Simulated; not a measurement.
# Cu2F8Na4, a composed functional: a self-consistent calculation at fixed positions

Program: an electronic-structure code (development build), plane waves with its own PAW datasets. The cell is strained, with displaced atoms. It was generated, and needn't be a real material.

## Input

Lengths are in Å, energies in eV and positions fractional. Keys for the starting density, mixing and convergence are left out.

```yaml
crystal:
  lattice:
    - [3.380493, -0.037366, 0.018915]
    - [-0.107169, 9.602525, -0.018319]
    - [-0.219818, -0.008173, 5.706232]
  atoms:
    - { symbol: Cu, position: [0.022463, 0.002299, 0.99916] }
    - { symbol: Cu, position: [0.997015, 0.505431, 0.493805] }
    - { symbol: F, position: [0.567045, 0.445789, 0.259172] }
    - { symbol: F, position: [0.425519, 0.942234, 0.243627] }
    - { symbol: F, position: [0.444089, 0.546607, 0.725229] }
    - { symbol: F, position: [0.559398, 0.045354, 0.765441] }
    - { symbol: Na, position: [0.501293, 0.176061, 0.411927] }
    - { symbol: Na, position: [0.472382, 0.680087, 0.070666] }
    - { symbol: Na, position: [0.493657, 0.825454, 0.567804] }
    - { symbol: Na, position: [0.495257, 0.314963, 0.910936] }
    - { symbol: F, position: [0.016521, 0.189725, 0.133364] }
    - { symbol: F, position: [0.001181, 0.692208, 0.370168] }
    - { symbol: F, position: [0.996043, 0.815838, 0.870488] }
    - { symbol: F, position: [0.008109, 0.310979, 0.619095] }
kpoints:
  mp_grid: { grid: [5, 2, 3], shift: [0.5, 0.5, 0.5] }
magnetization:
  spin_polarized: false
scf:
  occupations: { method: fermi_dirac }
  lower_state_search: "off"
hamiltonian:
  pseudopotentials: { kind: paw }
  xc: { exchange: r2scan, correlation: pbe }
basis:
  ecutwfc: 500
```

## Result

- Free energy: -25704.0914 eV per cell, -1836.0065 eV per atom (its zero depends on the PAW datasets)
- Energy extrapolated to zero smearing: -25703.9519 eV per cell
- Valence electrons: 130
- k-points at the start of the run: 15
- Spin: not polarised

Electrons near each atom are the smooth valence density's integral over a sphere (radii in Å: Cu 1.40, F 0.96, Na 1.40). The spheres may overlap, only waves up to 11 Å⁻¹ are summed, and the values aren't ionic charges.

| Atom | Electrons |
|---|---|
| Cu 1 | 18.52 |
| Cu 2 | 18.51 |
| F 3 | 6.72 |
| F 4 | 6.73 |
| F 5 | 6.72 |
| F 6 | 6.72 |
| Na 7 | 8.30 |
| Na 8 | 8.25 |
| Na 9 | 8.33 |
| Na 10 | 8.26 |
| F 11 | 6.75 |
| F 12 | 6.75 |
| F 13 | 6.75 |
| F 14 | 6.74 |

Long-wave Fourier components of the smooth valence density, as the integral over the cell of the density times exp(-iG·r), in electrons:

| h k l | d, Å | Re | Im |
|---|---|---|---|
| 0 1 0 | 9.601 | 0.98 | 0.36 |
| 0 0 1 | 5.707 | -1.01 | -1.20 |
| 0 1 -1 | 4.914 | 30.6 | -1.24 |
| 0 1 1 | 4.898 | 30.9 | -0.42 |
| 0 2 0 | 4.800 | 16.1 | 0.01 |
| 0 2 -1 | 3.680 | 7.70 | -1.08 |
| 0 2 1 | 3.667 | -8.92 | 0.55 |
| 1 0 0 | 3.378 | 4.02 | -4.42 |
| 1 -1 0 | 3.209 | -3.43 | -3.02 |
| 0 3 0 | 3.200 | -0.91 | 2.21 |
| 1 1 0 | 3.164 | 2.74 | -2.26 |
| 1 0 -1 | 2.950 | 1.04 | -2.01 |
| 1 0 1 | 2.866 | -0.87 | -4.10 |
| 0 0 2 | 2.854 | 20.3 | 2.58 |

This state isn't known to be the ground state.
